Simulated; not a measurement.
# O4Au2Sr2Na4, r2SCAN: a self-consistent calculation at fixed positions

Program: an electronic-structure code (development build), plane waves with its own PAW datasets. The cell is a known structure type with other elements put in, then strained and with its atoms displaced. It was generated, and needn't be a real material.

## Input

Lengths are in Å, energies in eV and positions fractional. Keys for the starting density, mixing and convergence are left out.

```yaml
crystal:
  lattice:
    - [9.858491, -0.038968, -0.034245]
    - [-0.020791, 5.268639, 0.006759]
    - [-0.013356, 0.004941, 3.813345]
  atoms:
    - { symbol: O, position: [0.133548, 0.750311, 0.97774] }
    - { symbol: O, position: [0.858318, 0.214416, 0.049579] }
    - { symbol: O, position: [0.654733, 0.761253, 0.457984] }
    - { symbol: O, position: [0.354178, 0.233541, 0.514644] }
    - { symbol: Au, position: [0.982543, 0.997477, 0.048567] }
    - { symbol: Au, position: [0.511639, 0.47852, 0.471699] }
    - { symbol: Sr, position: [0.984564, 0.486365, 0.532702] }
    - { symbol: Sr, position: [0.511251, 0.994665, 0.019744] }
    - { symbol: Na, position: [0.262186, 0.400135, 0.983226] }
    - { symbol: Na, position: [0.731203, 0.606907, 0.980396] }
    - { symbol: Na, position: [0.775078, 0.052898, 0.485278] }
    - { symbol: Na, position: [0.22248, 0.927568, 0.574166] }
kpoints:
  mp_grid: { grid: [2, 4, 5], shift: [0.5, 0.0, 0.0] }
magnetization:
  spin_polarized: false
scf:
  occupations: { method: fermi_dirac }
  lower_state_search: "off"
hamiltonian:
  pseudopotentials: { kind: paw }
  xc: r2scan
basis:
  ecutwfc: 500
```

## Result

- Free energy: -41667.8889 eV per cell, -3472.3241 eV per atom (its zero depends on the PAW datasets)
- Energy extrapolated to zero smearing: -41667.8054 eV per cell
- Valence electrons: 118
- k-points at the start of the run: 20
- Spin: not polarised

Electrons near each atom are the smooth valence density's integral over a sphere (radii in Å: O 0.95, Au 1.40, Sr 1.40, Na 1.40). The spheres may overlap, only waves up to 11 Å⁻¹ are summed, and the values aren't ionic charges.

| Atom | Electrons |
|---|---|
| O 1 | 5.70 |
| O 2 | 5.99 |
| O 3 | 5.72 |
| O 4 | 5.67 |
| Au 5 | 18.84 |
| Au 6 | 18.07 |
| Sr 7 | 8.08 |
| Sr 8 | 8.08 |
| Na 9 | 8.51 |
| Na 10 | 8.58 |
| Na 11 | 8.97 |
| Na 12 | 8.74 |

Long-wave Fourier components of the smooth valence density, as its integral over the cell times exp(-iG·r), in electrons:

| h k l | d, Å | Re | Im |
|---|---|---|---|
| 1 0 0 | 9.858 | 1.79 | 5.16 |
| 0 1 0 | 5.269 | 4.35 | -0.91 |
| 2 0 0 | 4.929 | 9.59 | 0.62 |
| 1 -1 0 | 4.662 | 24.6 | -0.30 |
| 1 1 0 | 4.631 | 16.8 | 3.88 |
| 0 0 1 | 3.813 | 0.23 | -3.69 |
| 2 -1 0 | 3.614 | -24.3 | 7.45 |
| 2 1 0 | 3.585 | 20.5 | 1.75 |
| 1 0 -1 | 3.565 | 15.8 | -1.01 |
| 1 0 1 | 3.548 | 30.5 | -0.13 |
| 3 0 0 | 3.286 | -2.17 | 8.12 |
| 0 1 1 | 3.093 | 7.80 | 0.01 |
| 0 1 -1 | 3.085 | 12.1 | 5.01 |
| 2 0 -1 | 3.026 | -2.07 | 9.73 |

This state isn't known to be the ground state.
